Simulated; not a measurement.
# Os2B2La, a composed functional: a self-consistent calculation at fixed positions

Program: an electronic-structure code (development build), plane waves with its own PAW datasets. The cell is a known structure type with other elements put in, then strained and with its atoms displaced. It was generated, and needn't be a real material.

## Input

Lengths are in Å, energies in eV and positions fractional. Keys for the starting density, mixing and convergence are left out.

```yaml
crystal:
  lattice:
    - [-0.00415, 3.91608, 0.009033]
    - [3.95192, -0.00415, 0.009268]
    - [1.962783, 1.945144, -4.722652]
  atoms:
    - { symbol: Os, position: [0.749386, 0.26425, 0.495521] }
    - { symbol: Os, position: [0.259793, 0.770542, 0.491406] }
    - { symbol: B, position: [0.385947, 0.380687, 0.272933] }
    - { symbol: B, position: [0.642223, 0.65303, 0.738693] }
    - { symbol: La, position: [0.975592, 0.97707, 0.009203] }
kpoints:
  mp_grid: { grid: [5, 5, 4], shift: [0.0, 0.5, 0.5] }
magnetization:
  spin_polarized: false
scf:
  occupations: { method: fermi_dirac }
  lower_state_search: "off"
hamiltonian:
  pseudopotentials: { kind: paw }
  xc: { exchange: { rpw86: 0.31, slater: 0.69 }, correlation: pbe }
basis:
  ecutwfc: 420
```

## Result

- Free energy: -28730.4274 eV per cell, -5746.0855 eV per atom (its zero depends on the PAW datasets)
- Energy extrapolated to zero smearing: -28730.3744 eV per cell
- Valence electrons: 49
- k-points at the start of the run: 50
- Spin: not polarised

Electrons near each atom are the smooth valence density's integral over a sphere (radii in Å: Os 1.40, B 1.15, La 1.40). The spheres may overlap, only waves up to 11 Å⁻¹ are summed, and the values aren't ionic charges.

| Atom | Electrons |
|---|---|
| Os 1 | 15.15 |
| Os 2 | 15.14 |
| B 3 | 2.95 |
| B 4 | 2.79 |
| La 5 | 8.39 |

Long-wave Fourier components of the smooth valence density, as its integral over the cell times exp(-iG·r), in electrons:

| h k l | d, Å | Re | Im |
|---|---|---|---|
| 0 0 1 | 4.732 | -18.5 | -1.45 |
| 0 1 0 | 3.653 | 3.49 | 0.99 |
| 0 1 1 | 3.641 | 2.87 | 0.83 |
| 1 0 0 | 3.624 | 2.18 | 1.07 |
| 1 0 1 | 3.613 | 3.54 | 0.80 |
| 1 -1 0 | 2.785 | -10.8 | -1.29 |
| 1 1 1 | 2.779 | -10.9 | 1.88 |
| 0 1 -1 | 2.471 | 3.66 | 0.48 |
| 1 0 -1 | 2.462 | 4.68 | 0.41 |
| 0 1 2 | 2.460 | 3.99 | -0.19 |
| 1 0 2 | 2.451 | 3.98 | -0.15 |
| 1 1 0 | 2.403 | 15.8 | -1.11 |
| 1 -1 1 | 2.400 | 15.8 | 1.55 |
| 1 -1 -1 | 2.400 | 16.1 | 0.72 |

This state isn't known to be the ground state.
